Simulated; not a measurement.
# Si2Au2Tb, a composed functional: a self-consistent calculation at fixed positions

Program: an electronic-structure code (development build), plane waves with its own PAW datasets. The cell is a known structure type with other elements put in, then strained and with its atoms displaced. It was generated, and needn't be a real material.

## Input

Lengths are in Å, energies in eV and positions fractional. Keys for the starting density, mixing and convergence are left out.

```yaml
crystal:
  lattice:
    - [-0.023517, 4.074104, -0.055273]
    - [4.34259, -0.023517, 0.031656]
    - [2.121405, 2.091872, -5.152337]
  atoms:
    - { symbol: Si, position: [0.379162, 0.36492, 0.251592] }
    - { symbol: Si, position: [0.626414, 0.615767, 0.75886] }
    - { symbol: Au, position: [0.749599, 0.265834, 0.497308] }
    - { symbol: Au, position: [0.255239, 0.751178, 0.493745] }
    - { symbol: Tb, position: [0.990559, 0.988689, 0.002952] }
kpoints:
  mp_grid: { grid: [5, 5, 4], shift: [0.0, 0.0, 0.0] }
magnetization:
  spin_polarized: false
scf:
  occupations: { method: methfessel_paxton, width: 0.1506 }
  lower_state_search: "off"
hamiltonian:
  pseudopotentials: { kind: paw }
  xc: { exchange: { pbe: 0.62, rpw86: 0.38 }, correlation: pbesol }
basis:
  ecutwfc: 420
```

## Result

- Free energy: -37653.3744 eV per cell, -7530.6749 eV per atom (its zero depends on the PAW datasets)
- Energy extrapolated to zero smearing: -37653.3772 eV per cell
- Valence electrons: 65
- k-points at the start of the run: 51
- Spin: not polarised

Electrons near each atom are the smooth valence density's integral over a sphere (radii in Å: Si 1.40, Au 1.40, Tb 1.40). The spheres may overlap, only waves up to 11 Å⁻¹ are summed, and the values aren't ionic charges.

| Atom | Electrons |
|---|---|
| Si 1 | 3.76 |
| Si 2 | 3.65 |
| Au 3 | 18.19 |
| Au 4 | 18.18 |
| Tb 5 | 16.86 |

Long-wave Fourier components of the smooth valence density, as its integral over the cell times exp(-iG·r), in electrons:

| h k l | d, Å | Re | Im |
|---|---|---|---|
| 0 0 1 | 5.139 | -16.0 | -1.19 |
| 0 1 0 | 4.021 | 9.85 | 0.91 |
| 0 1 1 | 3.979 | 12.7 | 0.61 |
| 1 0 1 | 3.821 | 11.2 | 0.70 |
| 1 0 0 | 3.753 | 10.4 | 0.86 |
| 1 -1 0 | 2.987 | -9.58 | -1.21 |
| 1 1 1 | 2.954 | -9.63 | 2.25 |
| 0 1 -1 | 2.709 | 12.5 | 1.00 |
| 0 1 2 | 2.671 | 10.1 | 0.34 |
| 1 0 2 | 2.656 | 11.6 | 0.16 |
| 1 -1 1 | 2.616 | 30.7 | 1.05 |
| 1 0 -1 | 2.588 | 11.6 | 0.79 |
| 1 1 2 | 2.572 | 30.2 | 0.69 |
| 0 0 2 | 2.569 | 28.8 | 0.84 |

This state isn't known to be the ground state.
